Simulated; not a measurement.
# Tl4Zr12, a composed functional: a self-consistent calculation at fixed positions

Program: an electronic-structure code (development build), plane waves with its own PAW datasets. The cell is a slab in vacuum. It was generated, and needn't be a real material.

## Input

Lengths are in Å, energies in eV and positions fractional. Keys for the starting density, mixing and convergence are left out.

```yaml
crystal:
  lattice:
    - [5.658247, 0.0, 0.0]
    - [0.108988, -5.783137, 0.0]
    - [0.0, 0.0, 19.610604]
  atoms:
    - { symbol: Tl, position: [0.056916, 0.96186, 0.18924] }
    - { symbol: Tl, position: [0.103805, 0.956622, 0.486687] }
    - { symbol: Tl, position: [0.509444, 0.497505, 0.034382] }
    - { symbol: Tl, position: [0.578903, 0.437032, 0.329919] }
    - { symbol: Zr, position: [0.977831, 0.246638, 0.041138] }
    - { symbol: Zr, position: [0.074415, 0.200271, 0.331045] }
    - { symbol: Zr, position: [0.799531, 0.473312, 0.18153] }
    - { symbol: Zr, position: [0.833317, 0.470723, 0.483153] }
    - { symbol: Zr, position: [0.000307, 0.747039, 0.042394] }
    - { symbol: Zr, position: [0.039801, 0.705192, 0.329903] }
    - { symbol: Zr, position: [0.3059, 0.453856, 0.188145] }
    - { symbol: Zr, position: [0.350757, 0.453558, 0.479204] }
    - { symbol: Zr, position: [0.526942, 0.978654, 0.114449] }
    - { symbol: Zr, position: [0.60089, 0.932464, 0.408107] }
    - { symbol: Zr, position: [0.565335, 0.927169, 0.257309] }
    - { symbol: Zr, position: [0.618589, 0.916804, 0.558409] }
kpoints:
  mp_grid: { grid: [3, 3, 1], shift: [0.0, 0.5, 0.0] }
magnetization:
  spin_polarized: false
scf:
  occupations: { method: fermi_dirac, width: 0.0275 }
  lower_state_search: "off"
hamiltonian:
  pseudopotentials: { kind: paw }
  xc: { exchange: pbe, correlation: none }
basis:
  ecutwfc: 420
```

## Result

- Free energy: -94767.1830 eV per cell, -5922.9489 eV per atom (its zero depends on the PAW datasets)
- Energy extrapolated to zero smearing: -94767.1596 eV per cell
- Valence electrons: 196
- k-points at the start of the run: 5
- Spin: not polarised

Electrons near each atom are the smooth valence density's integral over a sphere (radii in Å: Tl 1.40, Zr 1.40). The spheres may overlap, only waves up to 11 Å⁻¹ are summed, and the values aren't ionic charges.

| Atom | Electrons |
|---|---|
| Tl 1 | 11.53 |
| Tl 2 | 11.42 |
| Tl 3 | 11.38 |
| Tl 4 | 11.50 |
| Zr 5 | 10.01 |
| Zr 6 | 10.02 |
| Zr 7 | 10.09 |
| Zr 8 | 10.04 |
| Zr 9 | 10.00 |
| Zr 10 | 10.06 |
| Zr 11 | 10.06 |
| Zr 12 | 10.01 |
| Zr 13 | 9.96 |
| Zr 14 | 10.00 |
| Zr 15 | 10.07 |
| Zr 16 | 9.87 |

Long-wave Fourier components of the smooth valence density, as its integral over the cell times exp(-iG·r), in electrons:

| h k l | d, Å | Re | Im |
|---|---|---|---|
| 0 0 1 | 19.611 | -16.8 | -99.6 |
| 0 0 2 | 9.805 | 24.6 | -11.7 |
| 0 0 3 | 6.537 | -11.8 | -17.2 |
| 0 1 0 | 5.783 | -1.90 | 6.64 |
| 1 0 0 | 5.657 | 0.94 | 8.43 |
| 0 1 1 | 5.547 | -9.12 | -1.62 |
| 0 1 -1 | 5.547 | -9.54 | -6.99 |
| 1 0 1 | 5.436 | 6.52 | -4.80 |
| 1 0 -1 | 5.436 | 5.16 | 0.59 |
| 0 1 2 | 4.981 | -1.57 | -3.03 |
| 0 1 -2 | 4.981 | -7.46 | 7.96 |
| 0 0 4 | 4.903 | 23.0 | -15.3 |
| 1 0 2 | 4.900 | 3.63 | 5.13 |
| 1 0 -2 | 4.900 | 0.09 | 1.37 |

This state isn't known to be the ground state.
